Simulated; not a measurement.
# LaPb3, r2SCAN with spin-orbit coupling: a self-consistent calculation at fixed positions

Program: an electronic-structure code (development build), plane waves with its own PAW datasets. The cell is a known structure type with other elements put in, at an estimated volume. It was generated, and needn't be a real material.

## Input

Lengths are in Å, energies in eV and positions fractional. Keys for the starting density, mixing and convergence are left out.

```yaml
crystal:
  lattice:
    - [4.910989, 0.0, 0.0]
    - [0.0, 4.910989, 0.0]
    - [0.0, 0.0, 4.910989]
  atoms:
    - { symbol: La, position: [0.0, 0.0, 0.0] }
    - { symbol: Pb, position: [0.0, 0.5, 0.5] }
    - { symbol: Pb, position: [0.5, 0.0, 0.5] }
    - { symbol: Pb, position: [0.5, 0.5, 0.0] }
kpoints:
  mp_grid: { grid: [4, 4, 4], shift: [0.5, 0.5, 0.5] }
magnetization:
  noncollinear: true
  spin_orbit: true
scf:
  occupations: { method: fermi_dirac }
hamiltonian:
  pseudopotentials: { kind: paw_fr }
  xc: r2scan
basis:
  ecutwfc: 500
```

## Result

- Free energy: -41915.5458 eV per cell, -10478.8865 eV per atom (its zero depends on the PAW datasets)
- Energy extrapolated to zero smearing: -41915.4912 eV per cell
- Valence electrons: 53
- k-points at the start of the run: 4
- Spin: spinor wavefunctions, with every site's spin moment under 0.01 μB

Electrons near each atom are the smooth valence density's integral over a sphere (radii in Å: La 1.40, Pb 1.40). The spheres may overlap, only waves up to 11 Å⁻¹ are summed, and the values aren't ionic charges.

| Atom | Electrons |
|---|---|
| La 1 | 8.18 |
| Pb 2 | 12.11 |
| Pb 3 | 12.11 |
| Pb 4 | 12.11 |

Long-wave Fourier components of the smooth valence density, as its integral over the cell times exp(-iG·r), in electrons:

| h k l | d, Å | Re | Im |
|---|---|---|---|
| 0 0 1 | 4.911 | -3.66 | 0.00 |
| 0 1 0 | 4.911 | -3.66 | 0.00 |
| 1 0 0 | 4.911 | -3.66 | 0.00 |
| 0 1 1 | 3.473 | -3.77 | 0.00 |
| 0 1 -1 | 3.473 | -3.77 | 0.00 |
| 1 0 1 | 3.473 | -3.77 | 0.00 |
| 1 0 -1 | 3.473 | -3.77 | 0.00 |
| 1 1 0 | 3.473 | -3.77 | 0.00 |
| 1 -1 0 | 3.473 | -3.77 | 0.00 |
| 1 1 1 | 2.835 | 24.7 | 0.00 |
| 1 1 -1 | 2.835 | 24.7 | 0.00 |
| 1 -1 1 | 2.835 | 24.7 | 0.00 |
| 1 -1 -1 | 2.835 | 24.7 | 0.00 |
| 0 0 2 | 2.455 | 20.2 | 0.00 |

This state isn't known to be the ground state.
